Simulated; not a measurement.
# La2Fe2VC, a composed functional: a self-consistent calculation at fixed positions

Program: an electronic-structure code (development build), plane waves with its own PAW datasets. The cell is a known structure type with other elements put in, then strained and with its atoms displaced. It was generated, and needn't be a real material.

## Input

Lengths are in Å, energies in eV and positions fractional. Keys for the starting density, mixing and convergence are left out.

```yaml
crystal:
  lattice:
    - [-2.07455, 2.983965, 4.422661]
    - [4.122447, -0.036934, 0.012581]
    - [2.020562, 3.01562, -4.468805]
  atoms:
    - { symbol: La, position: [0.18898, 0.69469, 0.804637] }
    - { symbol: La, position: [0.824003, 0.308981, 0.189601] }
    - { symbol: Fe, position: [0.3062, 0.024968, 0.251329] }
    - { symbol: Fe, position: [0.727222, 0.982167, 0.695266] }
    - { symbol: V, position: [0.479866, 0.501447, 0.514843] }
    - { symbol: C, position: [0.007943, 0.988993, 0.999716] }
kpoints:
  mp_grid: { grid: [4, 5, 4], shift: [0.5, 0.0, 0.5] }
magnetization:
  spin_polarized: false
scf:
  occupations: { method: fermi_dirac, width: 0.0308 }
  lower_state_search: "off"
hamiltonian:
  pseudopotentials: { kind: paw }
  xc: { exchange: r2scan, correlation: pbe }
basis:
  ecutwfc: 500
```

## Result

- Free energy: -24665.1330 eV per cell, -4110.8555 eV per atom (its zero depends on the PAW datasets)
- Energy extrapolated to zero smearing: -24665.1219 eV per cell
- Valence electrons: 71
- k-points at the start of the run: 40
- Spin: not polarised

Electrons near each atom are the smooth valence density's integral over a sphere (radii in Å: La 1.40, Fe 1.40, V 1.40, C 1.06). The spheres may overlap, only waves up to 11 Å⁻¹ are summed, and the values aren't ionic charges.

| Atom | Electrons |
|---|---|
| La 1 | 8.32 |
| La 2 | 8.32 |
| Fe 3 | 16.58 |
| Fe 4 | 16.43 |
| V 5 | 12.23 |
| C 6 | 4.28 |

Long-wave Fourier components of the smooth valence density, as its integral over the cell times exp(-iG·r), in electrons:

| h k l | d, Å | Re | Im |
|---|---|---|---|
| 0 0 1 | 5.010 | -7.15 | 0.30 |
| 1 0 0 | 4.940 | -8.30 | -1.08 |
| 1 0 -1 | 4.452 | 30.3 | -4.72 |
| 0 1 0 | 3.749 | 14.9 | -0.22 |
| 1 -1 -1 | 3.732 | 13.8 | -8.75 |
| 1 -1 0 | 3.426 | -0.94 | 1.44 |
| 0 1 1 | 3.369 | -5.47 | -1.89 |
| 1 0 1 | 2.999 | -2.20 | -1.35 |
| 0 1 -1 | 2.733 | 14.0 | 0.75 |
| 2 -1 -1 | 2.697 | 9.83 | 3.21 |
| 1 -1 -2 | 2.691 | 9.28 | 3.88 |
| 1 1 0 | 2.682 | 6.32 | 1.64 |
| 1 0 -2 | 2.676 | -13.0 | -0.98 |
| 2 0 -1 | 2.644 | -17.0 | 0.33 |

This state isn't known to be the ground state.
